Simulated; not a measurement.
# NiSnF6, PBE +U: a self-consistent calculation at fixed positions

Program: an electronic-structure code (development build), plane waves with its own PAW datasets. The cell is a slab in vacuum. It was generated, and needn't be a real material.

## Input

Lengths are in Å, energies in eV and positions fractional. Keys for the starting density, mixing and convergence are left out.

```yaml
crystal:
  lattice:
    - [5.300856, 0.0, 0.0]
    - [2.630484, 4.605358, 0.0]
    - [0.0, 0.0, 20.49687951]
  atoms:
    - { symbol: Ni, position: [0.218171, 0.179067, 0.58530273] }
    - { symbol: Sn, position: [0.864463, 0.898964, 0.47206308] }
    - { symbol: F, position: [0.207875, 0.599283, 0.53014201] }
    - { symbol: F, position: [0.809726, 0.2178, 0.52404497] }
    - { symbol: F, position: [0.626476, 0.819233, 0.52389363] }
    - { symbol: F, position: [0.536639, 0.163279, 0.41568249] }
    - { symbol: F, position: [0.925992, 0.546691, 0.41469727] }
    - { symbol: F, position: [0.158986, 0.930308, 0.41695892] }
kpoints:
  mp_grid: { grid: [4, 4, 1], shift: [0.0, 0.0, 0.0] }
magnetization:
  spin_polarized: true
scf:
  occupations: { method: fermi_dirac, width: 0.1252 }
hamiltonian:
  pseudopotentials: { kind: paw }
  xc: pbe
  hubbard:
    projectors: all-electron-ortho-atomic
    sites: [{ species: Ni, l: d, u_eff: 1.03 }]
efield:
  axis: 3
  dipole_correction: true
  amplitude: -0.272
basis:
  ecutwfc: 420
```

## Result

- Free energy: -16707.5997 eV per cell, -2088.4500 eV per atom (its zero depends on the PAW datasets)
- Energy extrapolated to zero smearing: -16707.4576 eV per cell
- Valence electrons: 74
- k-points at the start of the run: 10
- Spin: collinear
- Total spin moment of the cell: about 1.9 μB

Electrons near each atom are the smooth valence density's integral over a sphere (radii in Å: Ni 1.38, Sn 1.40, F 0.96). The spheres may overlap, only waves up to 11 Å⁻¹ are summed, and the values aren't ionic charges. The spin moments are the program's own, from other spheres that don't overlap.

| Atom | Electrons | Spin moment, μB |
|---|---|---|
| Ni 1 | 16.59 | 1.18 |
| Sn 2 | 13.01 | 0.00 |
| F 3 | 6.64 | 0.02 |
| F 4 | 6.71 | 0.01 |
| F 5 | 6.74 | 0.01 |
| F 6 | 6.60 | 0.18 |
| F 7 | 6.53 | 0.30 |
| F 8 | 6.58 | 0.18 |

Eigenvalues of the Hubbard occupation matrices (spin up; spin down):

- Ni 1 3d: 0.99 0.99 1.00 1.00 1.00; 0.05 0.74 0.98 0.99 1.00

Long-wave Fourier components of the smooth valence density, as the integral over the cell of the density times exp(-iG·r), in electrons:

| h k l | d, Å | Re | Im |
|---|---|---|---|
| 0 0 1 | 20.497 | -67.6 | -0.63 |
| 0 0 2 | 10.248 | 50.3 | 0.72 |
| 0 0 3 | 6.832 | -27.3 | 0.06 |
| 0 0 4 | 5.124 | 5.12 | -1.76 |
| 0 1 0 | 4.605 | 16.7 | -5.47 |
| 1 0 0 | 4.603 | 12.3 | -4.12 |
| 1 1 0 | 4.586 | -11.8 | 5.33 |
| 0 1 1 | 4.493 | -8.15 | 3.68 |
| 0 1 -1 | 4.493 | -22.3 | 3.41 |
| 1 0 1 | 4.491 | -3.14 | 0.97 |
| 1 0 -1 | 4.491 | -19.4 | 3.09 |
| 1 1 1 | 4.475 | 16.2 | -10.6 |
| 1 1 -1 | 4.475 | 2.98 | -1.61 |
| 0 1 2 | 4.201 | -0.85 | 1.76 |

This state isn't known to be the ground state.
